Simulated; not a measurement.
# S2CrCu, r2SCAN +U: a self-consistent calculation at fixed positions

Program: an electronic-structure code (development build), plane waves with its own PAW datasets. The cell matches entry 1537383 of the Crystallography Open Database, at 1.045 times its volume per atom.

## Input

Lengths are in Å, energies in eV and positions fractional. Keys for the starting density, mixing and convergence are left out.

```yaml
crystal:
  lattice:
    - [1.77169116, 1.02288275, 6.38255292]
    - [-1.77169116, 1.02288275, 6.38255292]
    - [0.0, -2.04577564, 6.38255292]
  atoms:
    - { symbol: S, position: [0.26, 0.26, 0.26] }
    - { symbol: Cr, position: [0.86, 0.86, 0.86] }
    - { symbol: S, position: [0.13, 0.13, 0.13] }
    - { symbol: Cu, position: [0.0, 0.0, 0.0] }
kpoints:
  mp_grid: { grid: [6, 6, 6], shift: [0.0, 0.0, 0.0] }
magnetization:
  spin_polarized: true
scf:
  occupations: { method: cold, width: 0.0379 }
hamiltonian:
  pseudopotentials: { kind: paw }
  xc: r2scan
  hubbard:
    projectors: all-electron-ortho-atomic
    sites:
      - { species: Cr, l: d, u_eff: 5.1 }
      - { species: Cu, l: d, u_eff: 5.95 }
basis:
  ecutwfc: 500
```

## Result

- Free energy: -11823.6636 eV per cell, -2955.9159 eV per atom (its zero depends on the PAW datasets)
- Energy extrapolated to zero smearing: -11823.6636 eV per cell
- Valence electrons: 45
- k-points at the start of the run: 32
- Spin: collinear
- Total spin moment of the cell: about 3.0 μB

Electrons near each atom are the smooth valence density's integral over a sphere (radii in Å: S 1.32, Cr 1.40, Cu 1.40). The spheres may overlap, only waves up to 11 Å⁻¹ are summed, and the values aren't ionic charges. The spin moments are the program's own, from other spheres that don't overlap.

| Atom | Electrons | Spin moment, μB |
|---|---|---|
| S 1 | 5.59 | -0.26 |
| Cr 2 | 13.54 | 3.35 |
| S 3 | 5.48 | -0.38 |
| Cu 4 | 18.38 | -0.05 |

Long-wave Fourier components of the smooth valence density, as its integral over the cell times exp(-iG·r), in electrons:

| h k l | d, Å | Re | Im |
|---|---|---|---|
| 1 1 1 | 6.383 | 3.84 | 7.72 |
| 2 2 2 | 3.191 | 18.1 | -4.27 |
| 0 0 1 | 3.030 | 22.4 | 2.67 |
| 0 1 0 | 3.030 | 22.4 | 2.67 |
| 1 0 0 | 3.030 | 22.4 | 2.67 |
| 1 1 0 | 2.922 | 10.1 | 6.91 |
| 0 1 1 | 2.922 | 10.1 | 6.91 |
| 1 0 1 | 2.922 | 10.1 | 6.91 |
| 1 1 2 | 2.583 | 5.69 | -3.32 |
| 1 2 1 | 2.583 | 5.69 | -3.32 |
| 2 1 1 | 2.583 | 5.69 | -3.32 |
| 2 2 1 | 2.395 | 9.18 | -7.78 |
| 1 2 2 | 2.395 | 9.18 | -7.78 |
| 2 1 2 | 2.395 | 9.18 | -7.78 |

This state isn't known to be the ground state.
